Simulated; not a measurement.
# Zn2P2Ca, PBE: a self-consistent calculation at fixed positions

Program: an electronic-structure code (development build), plane waves with its own PAW datasets. The cell matches entry 7221217 of the Crystallography Open Database, at 0.985 times its volume per atom.

## Input

Lengths are in Å, energies in eV and positions fractional. Keys for the starting density, mixing and convergence are left out.

```yaml
crystal:
  lattice:
    - [2.008914, 3.47954, 0.0]
    - [-2.008914, 3.47954, 0.0]
    - [0.0, 0.0, 6.80185]
  atoms:
    - { symbol: Zn, position: [0.3333, 0.3334, 0.6318] }
    - { symbol: Zn, position: [0.6667, 0.6666, 0.3682] }
    - { symbol: P, position: [0.3333, 0.3334, 0.2606] }
    - { symbol: P, position: [0.6667, 0.6666, 0.7394] }
    - { symbol: Ca, position: [0.0, 0.0, 0.0] }
kpoints:
  mp_grid: { grid: [5, 5, 3], shift: [0.0, 0.0, 0.5] }
magnetization:
  spin_polarized: false
scf:
  occupations: { method: fermi_dirac }
  lower_state_search: "off"
hamiltonian:
  pseudopotentials: { kind: paw }
  xc: pbe
basis:
  ecutwfc: 420
```

## Result

- Free energy: -9969.8374 eV per cell, -1993.9675 eV per atom (its zero depends on the PAW datasets)
- Energy extrapolated to zero smearing: -9969.8370 eV per cell
- Valence electrons: 44
- k-points at the start of the run: 24
- Spin: not polarised

Electrons near each atom are the smooth valence density's integral over a sphere (radii in Å: Zn 1.40, P 1.39, Ca 1.40). The spheres may overlap, only waves up to 11 Å⁻¹ are summed, and the values aren't ionic charges.

| Atom | Electrons |
|---|---|
| Zn 1 | 11.33 |
| Zn 2 | 11.33 |
| P 3 | 4.67 |
| P 4 | 4.67 |
| Ca 5 | 8.46 |

Long-wave Fourier components of the smooth valence density, as its integral over the cell times exp(-iG·r), in electrons:

| h k l | d, Å | Re | Im |
|---|---|---|---|
| 0 0 1 | 6.802 | -6.83 | 0.00 |
| 0 1 0 | 3.479 | -5.23 | 0.00 |
| 1 0 0 | 3.479 | -5.22 | 0.00 |
| 1 1 0 | 3.479 | -5.22 | 0.00 |
| 0 1 1 | 3.098 | 19.2 | 0.00 |
| 0 1 -1 | 3.098 | 4.13 | 0.00 |
| 1 0 1 | 3.098 | 19.2 | 0.00 |
| 1 0 -1 | 3.098 | 4.12 | 0.00 |
| 1 1 1 | 3.098 | 4.12 | 0.00 |
| 1 1 -1 | 3.098 | 19.2 | 0.00 |
| 0 1 2 | 2.432 | -6.34 | 0.00 |
| 0 1 -2 | 2.432 | 18.8 | 0.00 |
| 1 0 2 | 2.432 | -6.35 | 0.00 |
| 1 0 -2 | 2.432 | 18.8 | 0.00 |

This state isn't known to be the ground state.
